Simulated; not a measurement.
# BaTiB2O6Pt2Ga3, RPBE +U: a self-consistent calculation at fixed positions

Program: an electronic-structure code (development build), plane waves with its own PAW datasets. The cell is a stack of two films. It was generated, and needn't be a real material.

## Input

Lengths are in Å, energies in eV and positions fractional. Keys for the starting density, mixing and convergence are left out.

```yaml
crystal:
  lattice:
    - [6.579726, -0.008685, -0.042985]
    - [-1.720174, -4.426687, -0.037109]
    - [-0.053575, 0.090243, 8.154723]
  atoms:
    - { symbol: Ba, position: [0.854382, 0.055142, 0.166528] }
    - { symbol: Ti, position: [0.442225, 0.323229, 0.431809] }
    - { symbol: B, position: [0.494079, 0.350654, 0.037936] }
    - { symbol: B, position: [0.184887, 0.713245, 0.295302] }
    - { symbol: O, position: [0.664464, 0.151171, 0.484869] }
    - { symbol: O, position: [0.561975, 0.421235, 0.216133] }
    - { symbol: O, position: [0.675849, 0.704392, 0.510966] }
    - { symbol: O, position: [0.217805, 0.496847, 0.39399] }
    - { symbol: O, position: [0.119203, 0.652031, 0.115941] }
    - { symbol: O, position: [0.199281, 0.955444, 0.367682] }
    - { symbol: Pt, position: [0.243044, 0.229906, 0.83516] }
    - { symbol: Pt, position: [0.909627, 0.555854, 0.848339] }
    - { symbol: Ga, position: [0.25962, 0.732337, 0.673579] }
    - { symbol: Ga, position: [0.89296, 0.048318, 0.657396] }
    - { symbol: Ga, position: [0.609952, 0.409577, 0.687162] }
kpoints:
  mp_grid: { grid: [3, 4, 3], shift: [0.0, 0.5, 0.0] }
magnetization:
  spin_polarized: false
scf:
  occupations: { method: fermi_dirac }
  lower_state_search: "off"
hamiltonian:
  pseudopotentials: { kind: paw }
  xc: rpbe
  hubbard:
    projectors: all-electron-ortho-atomic
    sites: [{ species: Ti, l: d, u_eff: 1.6 }]
basis:
  ecutwfc: 420
```

## Result

- Free energy: -48634.6410 eV per cell, -3242.3094 eV per atom (its zero depends on the PAW datasets)
- Energy extrapolated to zero smearing: -48634.5745 eV per cell
- Valence electrons: 139
- k-points at the start of the run: 18
- Spin: not polarised

Electrons near each atom are the smooth valence density's integral over a sphere (radii in Å: Ba 1.40, Ti 1.40, B 1.15, O 0.95, Pt 1.40, Ga 1.40). The spheres may overlap, only waves up to 11 Å⁻¹ are summed, and the values aren't ionic charges.

| Atom | Electrons |
|---|---|
| Ba 1 | 7.32 |
| Ti 2 | 11.78 |
| B 3 | 2.77 |
| B 4 | 5.38 |
| O 5 | 5.63 |
| O 6 | 5.74 |
| O 7 | 5.68 |
| O 8 | 5.88 |
| O 9 | 5.67 |
| O 10 | 6.02 |
| Pt 11 | 16.96 |
| Pt 12 | 16.98 |
| Ga 13 | 11.78 |
| Ga 14 | 11.90 |
| Ga 15 | 12.75 |

Eigenvalues of the Hubbard occupation matrices (for one spin):

- Ti 2 3d: 0.15 0.17 0.23 0.30 0.34

Long-wave Fourier components of the smooth valence density, as its integral over the cell times exp(-iG·r), in electrons:

| h k l | d, Å | Re | Im |
|---|---|---|---|
| 0 0 1 | 8.153 | -17.2 | 27.8 |
| 1 0 0 | 6.135 | 3.39 | -7.09 |
| 1 0 -1 | 4.950 | 22.1 | -12.4 |
| 1 0 1 | 4.855 | 16.6 | 7.20 |
| 1 -1 0 | 4.429 | 9.32 | -18.5 |
| 0 1 0 | 4.428 | -18.2 | -13.4 |
| 0 0 2 | 4.076 | -18.4 | 4.75 |
| 0 1 -1 | 3.928 | -10.5 | 6.39 |
| 1 -1 1 | 3.904 | 2.53 | -2.84 |
| 1 -1 -1 | 3.880 | -9.31 | -7.75 |
| 0 1 1 | 3.856 | -3.24 | -5.63 |
| 1 0 -2 | 3.427 | -27.7 | 3.07 |
| 1 0 2 | 3.364 | 9.14 | 8.06 |
| 2 -1 0 | 3.100 | -12.9 | 18.4 |

This state isn't known to be the ground state.
